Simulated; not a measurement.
# In3Ce3Pd3, a composed functional: a self-consistent calculation at fixed positions

Program: an electronic-structure code (development build), plane waves with its own PAW datasets. The cell matches entry 2203669 of the Crystallography Open Database, at 1.017 times its volume per atom.

## Input

Lengths are in Å, energies in eV and positions fractional. Keys for the starting density, mixing and convergence are left out.

```yaml
crystal:
  lattice:
    - [3.872949, 6.708142, 0.0]
    - [-3.872949, 6.708142, 0.0]
    - [0.0, 0.0, 4.041067]
  atoms:
    - { symbol: In, position: [0.2487, 0.7513, 0.5] }
    - { symbol: In, position: [0.7513, 0.0, 0.5] }
    - { symbol: In, position: [0.0, 0.2487, 0.5] }
    - { symbol: Ce, position: [0.5868, 0.4132, 0.0] }
    - { symbol: Ce, position: [0.4132, 0.0, 0.0] }
    - { symbol: Ce, position: [0.0, 0.5868, 0.0] }
    - { symbol: Pd, position: [0.3333, 0.3334, 0.5] }
    - { symbol: Pd, position: [0.6667, 0.6666, 0.5] }
    - { symbol: Pd, position: [0.0, 0.0, 0.0] }
kpoints:
  mp_grid: { grid: [3, 3, 5], shift: [0.0, 0.0, 0.0] }
magnetization:
  spin_polarized: false
scf:
  occupations: { method: fermi_dirac }
  lower_state_search: standard
hamiltonian:
  pseudopotentials: { kind: paw }
  xc: { exchange: r2scan, correlation: pbe }
basis:
  ecutwfc: 500
```

## Result

- Free energy: -57563.7851 eV per cell, -6395.9761 eV per atom (its zero depends on the PAW datasets)
- Energy extrapolated to zero smearing: -57563.5273 eV per cell
- Valence electrons: 129
- k-points at the start of the run: 12
- Spin: not polarised

Electrons near each atom are the smooth valence density's integral over a sphere (radii in Å: In 1.40, Ce 1.40, Pd 1.40). The spheres may overlap, only waves up to 11 Å⁻¹ are summed, and the values aren't ionic charges.

| Atom | Electrons |
|---|---|
| In 1 | 11.55 |
| In 2 | 11.55 |
| In 3 | 11.55 |
| Ce 4 | 9.27 |
| Ce 5 | 9.27 |
| Ce 6 | 9.27 |
| Pd 7 | 17.34 |
| Pd 8 | 17.34 |
| Pd 9 | 17.40 |

Long-wave Fourier components of the smooth valence density, as its integral over the cell times exp(-iG·r), in electrons:

| h k l | d, Å | Re | Im |
|---|---|---|---|
| 0 1 0 | 6.708 | 4.81 | 0.00 |
| 1 1 0 | 6.708 | 4.82 | 0.00 |
| 1 0 0 | 6.708 | 4.82 | 0.00 |
| 0 0 1 | 4.041 | -22.1 | 0.00 |
| 1 2 0 | 3.873 | 24.3 | 5.84 |
| 1 -1 0 | 3.873 | 24.3 | 5.84 |
| 2 1 0 | 3.873 | 24.3 | -5.84 |
| 0 1 1 | 3.462 | 13.4 | 0.00 |
| 0 1 -1 | 3.462 | 13.4 | 0.00 |
| 1 0 1 | 3.462 | 13.4 | 0.00 |
| 1 0 -1 | 3.462 | 13.4 | 0.00 |
| 1 1 1 | 3.462 | 13.4 | 0.00 |
| 1 1 -1 | 3.462 | 13.4 | 0.00 |
| 0 2 0 | 3.354 | 1.98 | 0.00 |

This state isn't known to be the ground state.
